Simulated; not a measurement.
# Sr2Ni2O4N, r2SCANh: a self-consistent calculation at fixed positions

Program: an electronic-structure code (development build), plane waves with its own PAW datasets. The cell is a crystal's, with a point defect. It was generated, and needn't be a real material.

## Input

Lengths are in Å, energies in eV and positions fractional. Keys for the starting density, mixing and convergence are left out.

```yaml
crystal:
  lattice:
    - [3.75006, -0.002528, 0.001155]
    - [1.880805, -8.561817, -0.007162]
    - [-0.001263, -0.003704, -4.113188]
  atoms:
    - { symbol: Sr, position: [0.317579, 0.351669, 0.764879] }
    - { symbol: Sr, position: [0.662616, 0.667225, 0.27799] }
    - { symbol: Ni, position: [0.036808, 0.87622, 0.733132] }
    - { symbol: Ni, position: [0.945492, 0.125679, 0.271467] }
    - { symbol: O, position: [0.959694, 0.094244, 0.743196] }
    - { symbol: O, position: [0.053925, 0.888326, 0.272436] }
    - { symbol: O, position: [0.167242, 0.622221, 0.740988] }
    - { symbol: O, position: [0.864285, 0.37611, 0.244138] }
    - { symbol: "N", position: [0.59101, 0.031157, 0.82874] }
kpoints:
  mp_grid: { grid: [3, 1, 3], shift: [0, 0, 0] }
magnetization:
  spin_polarized: false
scf:
  occupations: { method: fermi_dirac }
hamiltonian:
  pseudopotentials: { kind: paw }
  xc: r2scanh
basis:
  ecutwfc: 500
```

## Result

The hybrid ran on the mesh above. Its free energy and density were then corrected to a 5×2×5 mesh, by adding the change that an r2SCAN run showed between the two meshes.

- Free energy: -21455.5331 eV per cell, -2383.9481 eV per atom (its zero depends on the PAW datasets)
- Valence electrons: 85
- k-points at the start of the run: 5
- Spin: not polarised

Electrons near each atom are the smooth valence density's integral over a sphere (radii in Å: Sr 1.40, Ni 1.38, O 0.95, N 1.02). The spheres may overlap, only waves up to 11 Å⁻¹ are summed, and the values aren't ionic charges.

| Atom | Electrons |
|---|---|
| Sr 1 | 8.02 |
| Sr 2 | 8.01 |
| Ni 3 | 18.00 |
| Ni 4 | 17.48 |
| O 5 | 5.66 |
| O 6 | 5.64 |
| O 7 | 5.61 |
| O 8 | 5.60 |
| N 9 | 4.57 |

Long-wave Fourier components of the smooth valence density, as its integral over the cell times exp(-iG·r), in electrons:

| h k l | d, Å | Re | Im |
|---|---|---|---|
| 0 1 0 | 8.560 | 20.3 | 0.00 |
| 0 2 0 | 4.280 | 1.92 | -0.50 |
| 0 0 1 | 4.113 | -3.34 | 3.34 |
| 0 1 1 | 3.710 | -12.8 | 0.93 |
| 0 1 -1 | 3.705 | 10.4 | -4.95 |
| 1 1 0 | 3.664 | 28.1 | 3.93 |
| 1 0 0 | 3.662 | 34.7 | 2.21 |
| 1 2 0 | 3.136 | 12.8 | 3.73 |
| 1 -1 0 | 3.132 | 15.7 | 3.53 |
| 0 2 1 | 2.968 | -14.9 | 5.81 |
| 0 2 -1 | 2.963 | 17.9 | -4.00 |
| 0 3 0 | 2.853 | -4.57 | -3.22 |
| 1 0 -1 | 2.736 | -22.3 | 2.03 |
| 1 1 -1 | 2.736 | 22.3 | 3.33 |

This state isn't known to be the ground state.
